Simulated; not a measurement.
# YGe2Al2, a composed functional: a self-consistent calculation at fixed positions

Program: an electronic-structure code (development build), plane waves with its own PAW datasets. The cell is strained, with displaced atoms. It was generated, and needn't be a real material.

## Input

Lengths are in Å, energies in eV and positions fractional. Keys for the starting density, mixing and convergence are left out.

```yaml
crystal:
  lattice:
    - [3.944474, -0.082254, -0.139213]
    - [-2.043471, 3.66035, 0.140879]
    - [-0.221781, 0.131109, 6.999197]
  atoms:
    - { symbol: "Y", position: [0.032593, 0.981655, 0.010783] }
    - { symbol: Ge, position: [0.378276, 0.659416, 0.268157] }
    - { symbol: Ge, position: [0.626466, 0.313346, 0.769565] }
    - { symbol: Al, position: [0.267901, 0.718896, 0.653667] }
    - { symbol: Al, position: [0.670025, 0.280798, 0.353031] }
kpoints:
  mp_grid: { grid: [4, 3, 2], shift: [0, 0, 0] }
magnetization:
  spin_polarized: false
scf:
  occupations: { method: fermi_dirac }
hamiltonian:
  pseudopotentials: { kind: paw }
  xc:
    exchange: pbe
    correlation: pbe
    exx: { coeff: 0.443, omega: 0.171 }
basis:
  ecutwfc: 420
```

## Result

The hybrid ran on the mesh above. Its free energy and density were then corrected to a 5×5×3 mesh, by adding the change that a PBE run showed between the two meshes.

- Free energy: -13523.9927 eV per cell, -2704.7985 eV per atom (its zero depends on the PAW datasets)
- Valence electrons: 45
- k-points at the start of the run: 14
- Spin: not polarised

Electrons near each atom are the smooth valence density's integral over a sphere (radii in Å: Y 1.40, Ge 1.40, Al 1.40). The spheres may overlap, only waves up to 11 Å⁻¹ are summed, and the values aren't ionic charges.

| Atom | Electrons |
|---|---|
| Y 1 | 8.87 |
| Ge 2 | 13.33 |
| Ge 3 | 13.33 |
| Al 4 | 2.16 |
| Al 5 | 2.22 |

Long-wave Fourier components of the smooth valence density, as its integral over the cell times exp(-iG·r), in electrons:

| h k l | d, Å | Re | Im |
|---|---|---|---|
| 0 0 1 | 6.984 | 6.79 | -0.58 |
| 0 1 0 | 3.615 | -4.04 | -0.16 |
| 1 -1 0 | 3.514 | -1.80 | -1.61 |
| 0 0 2 | 3.492 | -15.0 | 4.18 |
| 1 0 0 | 3.402 | -9.51 | -1.07 |
| 0 1 1 | 3.259 | 22.8 | -0.29 |
| 1 -1 -1 | 3.240 | -12.9 | -1.56 |
| 0 1 -1 | 3.164 | -11.0 | -2.61 |
| 1 0 -1 | 3.107 | 18.5 | 0.53 |
| 1 -1 1 | 3.047 | 23.2 | -6.05 |
| 1 0 1 | 3.012 | -7.76 | 0.58 |
| 1 -1 -2 | 2.577 | 9.19 | -0.11 |
| 0 1 2 | 2.558 | 12.7 | -1.37 |
| 1 0 -2 | 2.487 | 16.3 | 2.57 |

This state isn't known to be the ground state.
